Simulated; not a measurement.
# Hg3Tl, PBE: a self-consistent calculation at fixed positions

Program: an electronic-structure code (development build), plane waves with its own PAW datasets. The cell is strained, with displaced atoms. It was generated, and needn't be a real material.

## Input

Lengths are in Å, energies in eV and positions fractional. Keys for the starting density, mixing and convergence are left out.

```yaml
crystal:
  lattice:
    - [4.518846, 0.026363, 0.029828]
    - [0.026363, 4.529897, 0.003933]
    - [0.029828, 0.003933, 4.669558]
  atoms:
    - { symbol: Hg, position: [0.998843, 0.485873, 0.502915] }
    - { symbol: Hg, position: [0.480854, 0.974568, 0.460641] }
    - { symbol: Hg, position: [0.487106, 0.476472, 0.043982] }
    - { symbol: Tl, position: [0.009449, 0.987807, 0.999678] }
kpoints:
  mp_grid: { grid: [4, 4, 4], shift: [0.0, 0.5, 0.0] }
magnetization:
  spin_polarized: false
scf:
  occupations: { method: fermi_dirac }
  lower_state_search: "off"
hamiltonian:
  pseudopotentials: { kind: paw }
  xc: pbe
basis:
  ecutwfc: 420
```

## Result

- Free energy: -52884.0906 eV per cell, -13221.0226 eV per atom (its zero depends on the PAW datasets)
- Energy extrapolated to zero smearing: -52884.0636 eV per cell
- Valence electrons: 73
- k-points at the start of the run: 32
- Spin: not polarised

Electrons near each atom are the smooth valence density's integral over a sphere (radii in Å: Hg 1.40, Tl 1.40). The spheres may overlap, only waves up to 11 Å⁻¹ are summed, and the values aren't ionic charges.

| Atom | Electrons |
|---|---|
| Hg 1 | 18.57 |
| Hg 2 | 18.59 |
| Hg 3 | 18.59 |
| Tl 4 | 11.28 |

Long-wave Fourier components of the smooth valence density, as its integral over the cell times exp(-iG·r), in electrons:

| h k l | d, Å | Re | Im |
|---|---|---|---|
| 0 0 1 | 4.669 | -6.65 | -8.05 |
| 0 1 0 | 4.530 | -6.46 | -0.50 |
| 1 0 0 | 4.518 | -6.33 | -3.66 |
| 1 0 1 | 3.268 | -6.50 | 7.12 |
| 0 1 1 | 3.254 | -4.68 | -2.05 |
| 0 1 -1 | 3.249 | -4.69 | -2.32 |
| 1 0 -1 | 3.226 | -5.09 | -7.11 |
| 1 1 0 | 3.218 | -5.57 | -1.79 |
| 1 -1 0 | 3.180 | -5.81 | -0.28 |
| 1 1 1 | 2.663 | 38.0 | 6.10 |
| 1 -1 1 | 2.639 | 38.2 | -3.33 |
| 1 1 -1 | 2.637 | 37.7 | 7.09 |
| 1 -1 -1 | 2.619 | 38.1 | -2.33 |
| 0 0 2 | 2.335 | 31.3 | -0.82 |

This state isn't known to be the ground state.
